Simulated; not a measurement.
# Zr8Li8Sn8Au8, a composed functional: a self-consistent calculation at fixed positions

Program: an electronic-structure code (development build), plane waves with its own PAW datasets. The cell is disordered. It was generated, and needn't be a real material.

## Input

Lengths are in Å, energies in eV and positions fractional. Keys for the starting density, mixing and convergence are left out.

```yaml
crystal:
  lattice:
    - [9.77855, -0.33537, 0.850917]
    - [1.916659, 8.830766, -0.905223]
    - [0.34486, -1.471916, 7.210759]
  atoms:
    - { symbol: Zr, position: [0.857125, 0.710468, 0.677173] }
    - { symbol: Zr, position: [0.873672, 0.195478, 0.781545] }
    - { symbol: Zr, position: [0.283826, 0.472114, 0.633291] }
    - { symbol: Zr, position: [0.272214, 0.755279, 0.489495] }
    - { symbol: Zr, position: [0.477847, 0.2793, 0.806155] }
    - { symbol: Zr, position: [0.09541, 0.508715, 0.346157] }
    - { symbol: Zr, position: [0.016003, 0.90321, 0.356911] }
    - { symbol: Zr, position: [0.710675, 0.86971, 0.358927] }
    - { symbol: Li, position: [0.18483, 0.225768, 0.413289] }
    - { symbol: Li, position: [0.16417, 0.092598, 0.665214] }
    - { symbol: Li, position: [0.798392, 0.483306, 0.374074] }
    - { symbol: Li, position: [0.213316, 0.587113, 0.032609] }
    - { symbol: Li, position: [0.538047, 0.515079, 0.460138] }
    - { symbol: Li, position: [0.512518, 0.68832, 0.104998] }
    - { symbol: Li, position: [0.984137, 0.730022, 0.99474] }
    - { symbol: Li, position: [0.398178, 0.98889, 0.728119] }
    - { symbol: Sn, position: [0.326315, 0.944688, 0.255156] }
    - { symbol: Sn, position: [0.352499, 0.161547, 0.09027] }
    - { symbol: Sn, position: [0.388659, 0.459981, 0.20093] }
    - { symbol: Sn, position: [0.070077, 0.104501, 0.132333] }
    - { symbol: Sn, position: [0.67357, 0.003578, 0.764977] }
    - { symbol: Sn, position: [0.674146, 0.456276, 0.713259] }
    - { symbol: Sn, position: [0.829705, 0.021501, 0.090663] }
    - { symbol: Sn, position: [0.078091, 0.327814, 0.972153] }
    - { symbol: Au, position: [0.744845, 0.49441, 0.04958] }
    - { symbol: Au, position: [0.573159, 0.943114, 0.073934] }
    - { symbol: Au, position: [0.510841, 0.171574, 0.397071] }
    - { symbol: Au, position: [0.041783, 0.909517, 0.799036] }
    - { symbol: Au, position: [0.633322, 0.267131, 0.129913] }
    - { symbol: Au, position: [0.275896, 0.792497, 0.882506] }
    - { symbol: Au, position: [0.006683, 0.424623, 0.692034] }
    - { symbol: Au, position: [0.561854, 0.744287, 0.737399] }
kpoints:
  mp_grid: { grid: [2, 2, 3], shift: [0.5, 0.0, 0.0] }
magnetization:
  spin_polarized: false
scf:
  occupations: { method: gaussian, width: 0.0196 }
  lower_state_search: "off"
hamiltonian:
  pseudopotentials: { kind: paw }
  xc: { exchange: { rpbe: 0.26, b88: 0.74 }, correlation: pbesol }
basis:
  ecutwfc: 420
```

## Result

- Free energy: -189268.9251 eV per cell, -5914.6539 eV per atom (its zero depends on the PAW datasets)
- Energy extrapolated to zero smearing: -189268.9226 eV per cell
- Valence electrons: 384
- k-points at the start of the run: 6
- Spin: not polarised

Electrons near each atom are the smooth valence density's integral over a sphere (radii in Å: Zr 1.40, Li 1.40, Sn 1.40, Au 1.40). The spheres may overlap, only waves up to 11 Å⁻¹ are summed, and the values aren't ionic charges.

| Atom | Electrons |
|---|---|
| Zr 1 | 10.08 |
| Zr 2 | 10.10 |
| Zr 3 | 10.08 |
| Zr 4 | 10.16 |
| Zr 5 | 10.18 |
| Zr 6 | 10.14 |
| Zr 7 | 10.01 |
| Zr 8 | 9.94 |
| Li 9 | 3.26 |
| Li 10 | 3.02 |
| Li 11 | 2.81 |
| Li 12 | 3.03 |
| Li 13 | 3.09 |
| Li 14 | 3.01 |
| Li 15 | 2.92 |
| Li 16 | 3.01 |
| Sn 17 | 12.60 |
| Sn 18 | 12.66 |
| Sn 19 | 12.68 |
| Sn 20 | 12.61 |
| Sn 21 | 12.70 |
| Sn 22 | 12.52 |
| Sn 23 | 12.65 |
| Sn 24 | 12.58 |
| Au 25 | 17.96 |
| Au 26 | 18.31 |
| Au 27 | 18.04 |
| Au 28 | 18.20 |
| Au 29 | 18.16 |
| Au 30 | 18.02 |
| Au 31 | 18.06 |
| Au 32 | 18.07 |

Long-wave Fourier components of the smooth valence density, as its integral over the cell times exp(-iG·r), in electrons:

| h k l | d, Å | Re | Im |
|---|---|---|---|
| 1 0 0 | 9.493 | -21.0 | 7.77 |
| 0 1 0 | 8.503 | 22.7 | -9.93 |
| 1 1 0 | 7.157 | 1.85 | 6.49 |
| 0 0 1 | 6.931 | 47.4 | 15.6 |
| 0 1 -1 | 6.450 | 52.4 | 1.83 |
| 1 0 1 | 6.208 | -18.9 | 41.5 |
| 1 -1 0 | 5.742 | -18.9 | -5.59 |
| 1 -1 1 | 5.378 | -21.7 | -2.29 |
| 1 1 -1 | 5.293 | -10.2 | -28.7 |
| 1 0 -1 | 5.138 | 8.09 | -10.8 |
| 2 0 0 | 4.746 | 14.6 | -32.4 |
| 1 1 1 | 4.715 | 36.0 | -15.5 |
| 0 1 1 | 4.701 | -7.77 | -41.2 |
| 2 1 0 | 4.593 | 10.5 | -31.0 |

This state isn't known to be the ground state.
